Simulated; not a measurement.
# H8Tb4Cs4, r2SCAN: a self-consistent calculation at fixed positions

Program: an electronic-structure code (development build), plane waves with its own PAW datasets. The cell is a known structure type with other elements put in, at an estimated volume. It was generated, and needn't be a real material.

## Input

Lengths are in Å, energies in eV and positions fractional. Keys for the starting density, mixing and convergence are left out.

```yaml
crystal:
  lattice:
    - [6.11475, 0.0, 0.0]
    - [3.057375, -5.921438, 0.0]
    - [0.117656, 0.0, -8.321737]
  atoms:
    - { symbol: H, position: [0.663, 0.674, 0.75] }
    - { symbol: H, position: [0.337, 0.326, 0.25] }
    - { symbol: Tb, position: [0.459, 0.582, 0.638] }
    - { symbol: Tb, position: [0.959, 0.582, 0.862] }
    - { symbol: Tb, position: [0.541, 0.418, 0.362] }
    - { symbol: Tb, position: [0.041, 0.418, 0.138] }
    - { symbol: Cs, position: [0.6617, 0.1822, 0.9275] }
    - { symbol: Cs, position: [0.1561, 0.1822, 0.5725] }
    - { symbol: Cs, position: [0.3383, 0.8178, 0.0725] }
    - { symbol: Cs, position: [0.8439, 0.8178, 0.4275] }
    - { symbol: H, position: [0.151, 0.698, 0.75] }
    - { symbol: H, position: [0.849, 0.302, 0.25] }
    - { symbol: H, position: [0.601, 0.286, 0.577] }
    - { symbol: H, position: [0.113, 0.286, 0.923] }
    - { symbol: H, position: [0.399, 0.714, 0.423] }
    - { symbol: H, position: [0.887, 0.714, 0.077] }
kpoints:
  mp_grid: { grid: [4, 3, 2], shift: [0.0, 0.5, 0.0] }
magnetization:
  spin_polarized: false
scf:
  occupations: { method: gaussian, width: 0.2157 }
  lower_state_search: standard
hamiltonian:
  pseudopotentials: { kind: paw }
  xc: r2scan
basis:
  ecutwfc: 500
```

## Result

- Free energy: -62671.8861 eV per cell, -3916.9929 eV per atom (its zero depends on the PAW datasets)
- Energy extrapolated to zero smearing: -62671.6753 eV per cell
- Valence electrons: 120
- k-points at the start of the run: 14
- Spin: not polarised

Electrons near each atom are the smooth valence density's integral over a sphere (radii in Å: H 0.66, Tb 1.40, Cs 1.40). The spheres may overlap, only waves up to 11 Å⁻¹ are summed, and the values aren't ionic charges.

| Atom | Electrons |
|---|---|
| H 1 | 0.77 |
| H 2 | 0.77 |
| Tb 3 | 17.42 |
| Tb 4 | 17.42 |
| Tb 5 | 17.42 |
| Tb 6 | 17.42 |
| Cs 7 | 6.72 |
| Cs 8 | 6.72 |
| Cs 9 | 6.72 |
| Cs 10 | 6.72 |
| H 11 | 0.76 |
| H 12 | 0.76 |
| H 13 | 0.77 |
| H 14 | 0.77 |
| H 15 | 0.77 |
| H 16 | 0.77 |

Long-wave Fourier components of the smooth valence density, as its integral over the cell times exp(-iG·r), in electrons:

| h k l | d, Å | Re | Im |
|---|---|---|---|
| 0 1 0 | 5.921 | -48.7 | 0.00 |
| 1 0 0 | 5.433 | 0.40 | 0.00 |
| 1 1 0 | 5.433 | 0.40 | 0.00 |
| 0 1 1 | 4.825 | -15.7 | 0.00 |
| 0 1 -1 | 4.825 | 15.7 | 0.00 |
| 1 0 1 | 4.576 | 29.6 | 0.00 |
| 1 1 1 | 4.576 | -29.6 | 0.00 |
| 1 0 -1 | 4.523 | 29.7 | 0.00 |
| 1 1 -1 | 4.523 | -29.7 | 0.00 |
| 0 0 2 | 4.161 | 1.32 | 0.00 |
| 0 1 2 | 3.404 | 11.6 | 0.00 |
| 0 1 -2 | 3.404 | 11.6 | 0.00 |
| 1 0 2 | 3.324 | -20.2 | 0.00 |
| 1 1 2 | 3.324 | -20.2 | 0.00 |

This state isn't known to be the ground state.
